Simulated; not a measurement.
# Ru2W, PBE +U: a self-consistent calculation at fixed positions

Program: an electronic-structure code (development build), plane waves with its own PAW datasets. The cell is a known structure type with other elements put in, at an estimated volume. It was generated, and needn't be a real material.

## Input

Lengths are in Å, energies in eV and positions fractional. Keys for the starting density, mixing and convergence are left out.

```yaml
crystal:
  lattice:
    - [0.0, 3.197036, 0.0]
    - [3.197036, 0.0, 0.0]
    - [1.598518, 1.598518, -3.894529]
  atoms:
    - { symbol: Ru, position: [0.3347, 0.3347, 0.3306], spin: 2, spin_axis: [0.2802, 0.67487, -0.68267] }
    - { symbol: Ru, position: [0.6653, 0.6653, 0.6694], spin: 2, spin_axis: [-0.37522, 0.15329, 0.91417] }
    - { symbol: W, position: [0.0, 0.0, 0.0], spin: 1, spin_axis: [0.2802, 0.67487, -0.68267] }
kpoints:
  mp_grid: { grid: [6, 6, 5], shift: [0.0, 0.0, 0.0] }
magnetization:
  noncollinear: true
  spin_orbit: false
scf:
  occupations: { method: cold, width: 0.278 }
hamiltonian:
  pseudopotentials: { kind: paw }
  xc: pbe
  hubbard:
    projectors: all-electron-ortho-atomic
    sites: [{ species: Ru, l: d, u_eff: 2.3 }]
basis:
  ecutwfc: 420
```

## Result

- Free energy: -22136.0098 eV per cell, -7378.6699 eV per atom (its zero depends on the PAW datasets)
- Energy extrapolated to zero smearing: -22136.0043 eV per cell
- Valence electrons: 46
- k-points at the start of the run: 180
- Spin: spinor wavefunctions
- Total spin moment of the cell: about (-0.1, 1.1, 0.3) μB

Electrons near each atom are the smooth valence density's integral over a sphere (radii in Å: Ru 1.40, W 1.40). The spheres may overlap, only waves up to 11 Å⁻¹ are summed, and the values aren't ionic charges. The spin moments are the program's own, under a smooth weight round each atom that overlaps its neighbours', so an atom can show some of a neighbour's spin and they needn't add up to the total.

| Atom | Electrons | Spin moment (x, y, z), μB |
|---|---|---|
| Ru 1 | 15.82 | -0.06, 0.53, 0.15 |
| Ru 2 | 15.82 | -0.06, 0.53, 0.15 |
| W 3 | 12.92 | 0.00, -0.04, -0.01 |

Eigenvalues of the Hubbard occupation matrices (spin and orbital together):

- Ru 1 4d: 0.45 0.70 0.72 0.72 0.76 0.77 0.79 0.79 0.80 0.85
- Ru 2 4d: 0.45 0.70 0.72 0.72 0.76 0.77 0.79 0.79 0.80 0.85

Long-wave Fourier components of the smooth valence density, as its integral over the cell times exp(-iG·r), in electrons:

| h k l | d, Å | Re | Im |
|---|---|---|---|
| 0 0 1 | 3.894 | -2.02 | 0.00 |
| 0 1 0 | 2.958 | -2.52 | 0.00 |
| 0 1 1 | 2.958 | -2.52 | 0.00 |
| 1 0 0 | 2.958 | -2.52 | 0.00 |
| 1 0 1 | 2.958 | -2.52 | 0.00 |
| 1 1 1 | 2.261 | 18.9 | 0.00 |
| 1 -1 0 | 2.261 | 18.9 | 0.00 |
| 0 1 2 | 2.015 | 15.5 | 0.00 |
| 0 1 -1 | 2.015 | 15.5 | 0.00 |
| 1 0 2 | 2.015 | 15.5 | 0.00 |
| 1 0 -1 | 2.015 | 15.5 | 0.00 |
| 1 1 0 | 1.955 | -1.67 | 0.00 |
| 1 1 2 | 1.955 | -1.67 | 0.00 |
| 1 -1 1 | 1.955 | -1.67 | 0.00 |

This state isn't known to be the ground state.
